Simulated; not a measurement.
# Pd3Tl3Dy3, PBE: a self-consistent calculation at fixed positions

Program: an electronic-structure code (development build), plane waves with its own PAW datasets. The cell is strained, with displaced atoms. It was generated, and needn't be a real material.

## Input

Lengths are in Å, energies in eV and positions fractional. Keys for the starting density, mixing and convergence are left out.

```yaml
crystal:
  lattice:
    - [7.869475, -0.001816, 0.033192]
    - [-3.93631, 6.788156, -0.01812]
    - [0.016037, -0.00085, 3.833749]
  atoms:
    - { symbol: Pd, position: [0.986875, 0.979981, 0.42335] }
    - { symbol: Pd, position: [0.296513, 0.661133, 0.000463] }
    - { symbol: Pd, position: [0.696929, 0.358226, 0.979792] }
    - { symbol: Tl, position: [0.227767, 0.97782, 0.982324] }
    - { symbol: Tl, position: [0.770139, 0.810695, 0.985082] }
    - { symbol: Tl, position: [0.005319, 0.255521, 0.01308] }
    - { symbol: Dy, position: [0.607563, 0.021651, 0.519952] }
    - { symbol: Dy, position: [0.402576, 0.413698, 0.484133] }
    - { symbol: Dy, position: [0.013739, 0.604548, 0.475627] }
kpoints:
  mp_grid: { grid: [3, 3, 5], shift: [0.0, 0.5, 0.0] }
magnetization:
  spin_polarized: false
scf:
  occupations: { method: fermi_dirac }
  lower_state_search: "off"
hamiltonian:
  pseudopotentials: { kind: paw }
  xc: pbe
basis:
  ecutwfc: 420
```

## Result

- Free energy: -87059.7686 eV per cell, -9673.3076 eV per atom (its zero depends on the PAW datasets)
- Energy extrapolated to zero smearing: -87058.5641 eV per cell
- Valence electrons: 153
- k-points at the start of the run: 23
- Spin: not polarised

Electrons near each atom are the smooth valence density's integral over a sphere (radii in Å: Pd 1.40, Tl 1.40, Dy 1.40). The spheres may overlap, only waves up to 11 Å⁻¹ are summed, and the values aren't ionic charges.

| Atom | Electrons |
|---|---|
| Pd 1 | 17.78 |
| Pd 2 | 17.35 |
| Pd 3 | 17.25 |
| Tl 4 | 11.50 |
| Tl 5 | 11.66 |
| Tl 6 | 11.48 |
| Dy 7 | 17.88 |
| Dy 8 | 17.82 |
| Dy 9 | 17.98 |

Long-wave Fourier components of the smooth valence density, as its integral over the cell times exp(-iG·r), in electrons:

| h k l | d, Å | Re | Im |
|---|---|---|---|
| 1 -1 0 | 6.809 | -4.80 | 1.31 |
| 1 0 0 | 6.807 | 9.81 | 0.17 |
| 0 1 0 | 6.787 | 0.47 | 3.26 |
| 2 -1 0 | 3.935 | 10.9 | -10.7 |
| 1 -2 0 | 3.923 | 14.5 | 12.1 |
| 1 1 0 | 3.922 | 18.9 | 23.3 |
| 0 0 1 | 3.834 | -2.72 | -5.46 |
| 2 -2 0 | 3.405 | 22.4 | 3.82 |
| 2 0 0 | 3.403 | 5.70 | -2.38 |
| 0 2 0 | 3.394 | 21.2 | 7.45 |
| 1 -1 1 | 3.351 | -8.87 | -6.40 |
| 1 0 1 | 3.350 | -4.07 | -10.1 |
| 0 1 -1 | 3.339 | -8.11 | 1.83 |
| 0 1 1 | 3.337 | -5.32 | -0.55 |

This state isn't known to be the ground state.
